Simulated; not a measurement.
# Ni12Sn4, r2SCAN: a self-consistent calculation at fixed positions

Program: an electronic-structure code (development build), plane waves with its own PAW datasets. The cell is a known structure type with other elements put in, then strained and with its atoms displaced. It was generated, and needn't be a real material.

## Input

Lengths are in Å, energies in eV and positions fractional. Keys for the starting density, mixing and convergence are left out.

```yaml
crystal:
  lattice:
    - [5.546707, 0.145191, 0.033403]
    - [0.145191, 5.608065, 0.029071]
    - [0.042391, 0.036894, 7.106753]
  atoms:
    - { symbol: Ni, position: [0.987548, 0.496744, 4.7e-05] }
    - { symbol: Ni, position: [0.00107, 0.499554, 0.50951] }
    - { symbol: Ni, position: [0.496306, 0.020034, 0.004299] }
    - { symbol: Ni, position: [0.509214, 0.987515, 0.494336] }
    - { symbol: Sn, position: [0.244383, 0.277782, 0.240204] }
    - { symbol: Sn, position: [0.266426, 0.731325, 0.742645] }
    - { symbol: Sn, position: [0.762947, 0.73201, 0.252451] }
    - { symbol: Sn, position: [0.760921, 0.265314, 0.734229] }
    - { symbol: Ni, position: [0.236549, 0.254407, 0.743739] }
    - { symbol: Ni, position: [0.249136, 0.730875, 0.23482] }
    - { symbol: Ni, position: [0.754937, 0.738906, 0.751441] }
    - { symbol: Ni, position: [0.733626, 0.242128, 0.243384] }
    - { symbol: Ni, position: [0.995197, 0.9993, 0.989858] }
    - { symbol: Ni, position: [0.490709, 0.511058, 0.497667] }
    - { symbol: Ni, position: [0.500912, 0.480918, 0.002769] }
    - { symbol: Ni, position: [0.994543, 0.000897, 0.507755] }
kpoints:
  mp_grid: { grid: [3, 3, 3], shift: [0.5, 0.0, 0.5] }
magnetization:
  spin_polarized: false
scf:
  occupations: { method: methfessel_paxton, width: 0.0187 }
  lower_state_search: "off"
hamiltonian:
  pseudopotentials: { kind: paw }
  xc: r2scan
basis:
  ecutwfc: 500
```

## Result

- Free energy: -94297.9346 eV per cell, -5893.6209 eV per atom (its zero depends on the PAW datasets)
- Energy extrapolated to zero smearing: -94297.9345 eV per cell
- Valence electrons: 272
- k-points at the start of the run: 14
- Spin: not polarised

Electrons near each atom are the smooth valence density's integral over a sphere (radii in Å: Ni 1.38, Sn 1.40). The spheres may overlap, only waves up to 11 Å⁻¹ are summed, and the values aren't ionic charges.

| Atom | Electrons |
|---|---|
| Ni 1 | 17.78 |
| Ni 2 | 17.82 |
| Ni 3 | 17.59 |
| Ni 4 | 17.58 |
| Sn 5 | 12.49 |
| Sn 6 | 12.45 |
| Sn 7 | 12.43 |
| Sn 8 | 12.53 |
| Ni 9 | 17.64 |
| Ni 10 | 17.63 |
| Ni 11 | 17.63 |
| Ni 12 | 17.64 |
| Ni 13 | 17.57 |
| Ni 14 | 17.77 |
| Ni 15 | 17.77 |
| Ni 16 | 17.60 |

Long-wave Fourier components of the smooth valence density, as the integral over the cell of the density times exp(-iG·r), in electrons:

| h k l | d, Å | Re | Im |
|---|---|---|---|
| 0 0 1 | 7.106 | 0.59 | 1.34 |
| 0 1 0 | 5.602 | -8.63 | -2.07 |
| 1 0 0 | 5.541 | 1.25 | 1.91 |
| 0 1 1 | 4.421 | -0.17 | -4.25 |
| 1 0 1 | 4.394 | -0.33 | 5.47 |
| 0 1 -1 | 4.378 | -0.06 | -5.65 |
| 1 0 -1 | 4.345 | -0.07 | -6.37 |
| 1 1 0 | 4.046 | -0.26 | 4.72 |
| 1 -1 0 | 3.841 | -0.14 | 3.25 |
| 0 0 2 | 3.553 | 21.9 | -9.65 |
| 1 1 1 | 3.540 | 8.54 | -17.4 |
| 1 1 -1 | 3.493 | -7.13 | 23.0 |
| 1 -1 1 | 3.381 | -1.61 | 14.4 |
| 1 -1 -1 | 3.377 | 0.25 | -32.1 |

This state isn't known to be the ground state. Spin polarisation was switched off, and a magnetic state may lie much lower.
